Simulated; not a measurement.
# IrB2, r2SCAN: a self-consistent calculation at fixed positions

Program: an electronic-structure code (development build), plane waves with its own PAW datasets. The system is an isolated atom, molecule or cluster in a periodic box.

## Input

Lengths are in Å, energies in eV and positions fractional. Keys for the starting density, mixing and convergence are left out.

```yaml
crystal:
  lattice:
    - [9.969227, 0.0, 0.0]
    - [0.0, 11.072662, 0.0]
    - [0.0, 0.0, 10.44611]
  atoms:
    - { symbol: Ir, position: [0.564402368, 0.487386769, 0.415711831], spin: 1 }
    - { symbol: B, position: [0.435597632, 0.607811437, 0.440291597] }
    - { symbol: B, position: [0.561786231, 0.392188563, 0.584288169] }
kpoints:
  mp_grid: { grid: [1, 1, 1], shift: [0.0, 0.0, 0.0] }
magnetization:
  spin_polarized: true
scf:
  occupations: { method: gaussian, width: 0.0237 }
hamiltonian:
  pseudopotentials: { kind: paw }
  xc: r2scan
total_charge: 1
basis:
  ecutwfc: 500
```

## Result

- Free energy: -12246.4101 eV per cell, -4082.1367 eV per atom (its zero depends on the PAW datasets)
- Energy extrapolated to zero smearing: -12246.4101 eV per cell
- Valence electrons: 22
- k-points at the start of the run: 1
- Spin: collinear
- Total spin moment of the cell: about 0.0 μB

Electrons near each atom are the smooth valence density's integral over a sphere (radii in Å: Ir 1.40, B 1.15). The spheres may overlap, only waves up to 11 Å⁻¹ are summed, and the values aren't ionic charges. The spin moments are the program's own, from other spheres that don't overlap.

| Atom | Electrons | Spin moment, μB |
|---|---|---|
| Ir 1 | 15.94 | 0.35 |
| B 2 | 2.48 | -0.22 |
| B 3 | 2.14 | -0.20 |

Long-wave Fourier components of the smooth valence density, as its integral over the cell times exp(-iG·r), in electrons:

| h k l | d, Å | Re | Im |
|---|---|---|---|
| 0 1 0 | 11.073 | -19.9 | -1.21 |
| 0 0 1 | 10.446 | -18.3 | -7.54 |
| 1 0 0 | 9.969 | -19.2 | 6.07 |
| 0 1 1 | 7.598 | 17.3 | 8.25 |
| 0 1 -1 | 7.598 | 15.8 | -6.38 |
| 1 1 0 | 7.409 | 19.0 | -4.76 |
| 1 -1 0 | 7.409 | 15.8 | -6.87 |
| 1 0 1 | 7.212 | 18.1 | 1.66 |
| 1 0 -1 | 7.212 | 13.9 | -11.7 |
| 1 1 1 | 6.043 | -18.6 | -2.61 |
| 1 1 -1 | 6.043 | -13.0 | 10.6 |
| 1 -1 1 | 6.043 | -14.7 | -0.70 |
| 1 -1 -1 | 6.043 | -11.6 | 11.9 |
| 0 2 0 | 5.536 | 15.0 | 2.13 |

This state isn't known to be the ground state.
